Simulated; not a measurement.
# Rb3F6Tl, PBEsol: a self-consistent calculation at fixed positions

Program: an electronic-structure code (development build), plane waves with its own PAW datasets. The cell is strained, with displaced atoms. It was generated, and needn't be a real material.

## Input

Lengths are in Å, energies in eV and positions fractional. Keys for the starting density, mixing and convergence are left out.

```yaml
crystal:
  lattice:
    - [-0.091393, 6.247924, 0.024162]
    - [6.42074, -0.091393, 0.022413]
    - [3.14849, 3.060819, -4.616073]
  atoms:
    - { symbol: Rb, position: [0.484846, 0.471859, 0.013828] }
    - { symbol: F, position: [0.190798, 0.213128, 0.604221] }
    - { symbol: F, position: [0.80052, 0.803125, 0.415552] }
    - { symbol: Rb, position: [0.746874, 0.237563, 0.506163] }
    - { symbol: Rb, position: [0.232402, 0.74639, 0.495593] }
    - { symbol: F, position: [0.00396, 0.297958, 0.982741] }
    - { symbol: F, position: [0.321539, 0.03217, 0.951909] }
    - { symbol: F, position: [0.98938, 0.710786, 0.000974] }
    - { symbol: F, position: [0.699274, 0.011757, 0.98673] }
    - { symbol: Tl, position: [0.001204, 0.006488, 0.994435] }
kpoints:
  mp_grid: { grid: [4, 4, 4], shift: [0.0, 0.5, 0.5] }
magnetization:
  spin_polarized: false
scf:
  occupations: { method: gaussian, width: 0.0732 }
  lower_state_search: "off"
hamiltonian:
  pseudopotentials: { kind: paw }
  xc: pbesol
basis:
  ecutwfc: 420
```

## Result

- Free energy: -25750.0246 eV per cell, -2575.0025 eV per atom (its zero depends on the PAW datasets)
- Energy extrapolated to zero smearing: -25750.0246 eV per cell
- Valence electrons: 82
- k-points at the start of the run: 32
- Spin: not polarised

Electrons near each atom are the smooth valence density's integral over a sphere (radii in Å: Rb 1.40, F 0.96, Tl 1.40). The spheres may overlap, only waves up to 11 Å⁻¹ are summed, and the values aren't ionic charges.

| Atom | Electrons |
|---|---|
| Rb 1 | 7.44 |
| F 2 | 6.85 |
| F 3 | 6.76 |
| Rb 4 | 7.52 |
| Rb 5 | 7.48 |
| F 6 | 6.84 |
| F 7 | 6.83 |
| F 8 | 6.81 |
| F 9 | 6.80 |
| Tl 10 | 13.25 |

Long-wave Fourier components of the smooth valence density, as its integral over the cell times exp(-iG·r), in electrons:

| h k l | d, Å | Re | Im |
|---|---|---|---|
| 0 1 0 | 5.296 | 17.2 | -3.48 |
| 0 1 1 | 5.261 | 18.0 | -0.44 |
| 1 0 0 | 5.200 | 16.8 | 0.12 |
| 1 0 1 | 5.163 | 15.3 | 0.51 |
| 0 0 1 | 4.639 | 18.1 | 3.63 |
| 1 -1 0 | 4.542 | 9.03 | 0.20 |
| 1 1 1 | 4.413 | 8.25 | -1.54 |
| 1 -1 -1 | 3.247 | 5.36 | -0.52 |
| 1 -1 1 | 3.245 | 5.53 | -1.31 |
| 1 1 0 | 3.214 | 2.93 | 3.19 |
| 0 2 1 | 3.209 | 33.6 | -1.07 |
| 1 1 2 | 3.181 | 6.16 | 2.29 |
| 2 0 1 | 3.123 | 34.0 | 2.09 |
| 0 1 -1 | 2.794 | 0.63 | -4.68 |

This state isn't known to be the ground state.
